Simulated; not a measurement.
# Zn2P2Ca, PBE: a self-consistent calculation at fixed positions

Program: an electronic-structure code (development build), plane waves with its own PAW datasets. The cell matches entry 7221217 of the Crystallography Open Database, at 0.976 times its volume per atom.

## Input

Lengths are in Å, energies in eV and positions fractional. Keys for the starting density, mixing and convergence are left out.

```yaml
crystal:
  lattice:
    - [2.002595, 3.468596, 0.0]
    - [-2.002595, 3.468596, 0.0]
    - [0.0, 0.0, 6.780457]
  atoms:
    - { symbol: Zn, position: [0.3333, 0.3334, 0.6318] }
    - { symbol: Zn, position: [0.6667, 0.6666, 0.3682] }
    - { symbol: P, position: [0.3333, 0.3334, 0.2606] }
    - { symbol: P, position: [0.6667, 0.6666, 0.7394] }
    - { symbol: Ca, position: [0.0, 0.0, 0.0] }
kpoints:
  mp_grid: { grid: [5, 5, 3], shift: [0.0, 0.0, 0.5] }
magnetization:
  spin_polarized: false
scf:
  occupations: { method: fermi_dirac }
  lower_state_search: "off"
hamiltonian:
  pseudopotentials: { kind: paw }
  xc: pbe
basis:
  ecutwfc: 420
```

## Result

- Free energy: -9969.8286 eV per cell, -1993.9657 eV per atom (its zero depends on the PAW datasets)
- Energy extrapolated to zero smearing: -9969.8282 eV per cell
- Valence electrons: 44
- k-points at the start of the run: 24
- Spin: not polarised

Electrons near each atom are the smooth valence density's integral over a sphere (radii in Å: Zn 1.40, P 1.39, Ca 1.40). The spheres may overlap, only waves up to 11 Å⁻¹ are summed, and the values aren't ionic charges.

| Atom | Electrons |
|---|---|
| Zn 1 | 11.36 |
| Zn 2 | 11.36 |
| P 3 | 4.68 |
| P 4 | 4.68 |
| Ca 5 | 8.48 |

Long-wave Fourier components of the smooth valence density, as its integral over the cell times exp(-iG·r), in electrons:

| h k l | d, Å | Re | Im |
|---|---|---|---|
| 0 0 1 | 6.780 | -6.82 | 0.00 |
| 0 1 0 | 3.469 | -5.21 | 0.00 |
| 1 0 0 | 3.469 | -5.20 | 0.00 |
| 1 1 0 | 3.469 | -5.20 | 0.00 |
| 0 1 1 | 3.088 | 19.2 | 0.00 |
| 0 1 -1 | 3.088 | 4.10 | 0.00 |
| 1 0 1 | 3.088 | 19.2 | 0.00 |
| 1 0 -1 | 3.088 | 4.09 | 0.00 |
| 1 1 1 | 3.088 | 4.09 | 0.00 |
| 1 1 -1 | 3.088 | 19.2 | 0.00 |
| 0 1 2 | 2.425 | -6.34 | 0.00 |
| 0 1 -2 | 2.425 | 18.7 | 0.00 |
| 1 0 2 | 2.425 | -6.35 | 0.00 |
| 1 0 -2 | 2.425 | 18.7 | 0.00 |

This state isn't known to be the ground state.
